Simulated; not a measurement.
# Ba3P2N8, r2SCAN: a self-consistent calculation at fixed positions

Program: an electronic-structure code (development build), plane waves with its own PAW datasets. The cell is a known structure type with other elements put in, at an estimated volume. It was generated, and needn't be a real material.

## Input

Lengths are in Å, energies in eV and positions fractional. Keys for the starting density, mixing and convergence are left out.

```yaml
crystal:
  lattice:
    - [2.90836, 5.037425, 0.0]
    - [-2.90836, 5.037425, 0.0]
    - [0.0, -3.35828, 7.114901]
  atoms:
    - { symbol: Ba, position: [0.0, 0.0, 0.0] }
    - { symbol: Ba, position: [0.20584, 0.20584, 0.61752] }
    - { symbol: Ba, position: [0.79416, 0.79416, 0.38248] }
    - { symbol: P, position: [0.4069, 0.40691, 0.22071] }
    - { symbol: P, position: [0.5931, 0.59309, 0.77929] }
    - { symbol: "N", position: [0.2747, 0.7536, 0.303] }
    - { symbol: "N", position: [0.2747, 0.2747, 0.303] }
    - { symbol: "N", position: [0.7536, 0.2747, 0.303] }
    - { symbol: "N", position: [0.7253, 0.2464, 0.697] }
    - { symbol: "N", position: [0.2464, 0.7253, 0.697] }
    - { symbol: "N", position: [0.7253, 0.7253, 0.697] }
    - { symbol: "N", position: [0.32693, 0.32694, 0.9808] }
    - { symbol: "N", position: [0.67307, 0.67306, 0.0192] }
kpoints:
  mp_grid: { grid: [4, 4, 3], shift: [0.5, 0.5, 0.0] }
magnetization:
  spin_polarized: false
scf:
  occupations: { method: cold, width: 0.0318 }
  lower_state_search: "off"
hamiltonian:
  pseudopotentials: { kind: paw }
  xc: r2scan
basis:
  ecutwfc: 500
```

## Result

- Free energy: -22488.4996 eV per cell, -1729.8846 eV per atom (its zero depends on the PAW datasets)
- Energy extrapolated to zero smearing: -22488.4998 eV per cell
- Valence electrons: 80
- k-points at the start of the run: 16
- Spin: not polarised

Electrons near each atom are the smooth valence density's integral over a sphere (radii in Å: Ba 1.40, P 1.39, N 1.02). The spheres may overlap, only waves up to 11 Å⁻¹ are summed, and the values aren't ionic charges.

| Atom | Electrons |
|---|---|
| Ba 1 | 7.37 |
| Ba 2 | 7.41 |
| Ba 3 | 7.41 |
| P 4 | 6.95 |
| P 5 | 6.95 |
| N 6 | 4.76 |
| N 7 | 4.76 |
| N 8 | 4.76 |
| N 9 | 4.76 |
| N 10 | 4.76 |
| N 11 | 4.76 |
| N 12 | 4.72 |
| N 13 | 4.72 |

Long-wave Fourier components of the smooth valence density, as its integral over the cell times exp(-iG·r), in electrons:

| h k l | d, Å | Re | Im |
|---|---|---|---|
| 0 0 1 | 7.115 | -2.29 | 0.00 |
| 1 0 0 | 4.903 | -2.02 | 0.00 |
| 0 1 0 | 4.903 | -2.02 | 0.00 |
| 1 1 -1 | 4.903 | -2.02 | 0.00 |
| 1 0 -1 | 4.556 | 1.95 | 0.00 |
| 0 1 -1 | 4.556 | 1.95 | 0.00 |
| 1 1 0 | 4.556 | 1.95 | 0.00 |
| 1 0 1 | 3.663 | -3.58 | 0.00 |
| 1 1 -2 | 3.663 | -3.59 | 0.00 |
| 0 1 1 | 3.663 | -3.58 | 0.00 |
| 0 0 2 | 3.558 | -9.55 | 0.00 |
| 1 0 -2 | 3.257 | 7.76 | 0.00 |
| 0 1 -2 | 3.257 | 7.76 | 0.00 |
| 1 1 1 | 3.257 | 7.76 | 0.00 |

This state isn't known to be the ground state.
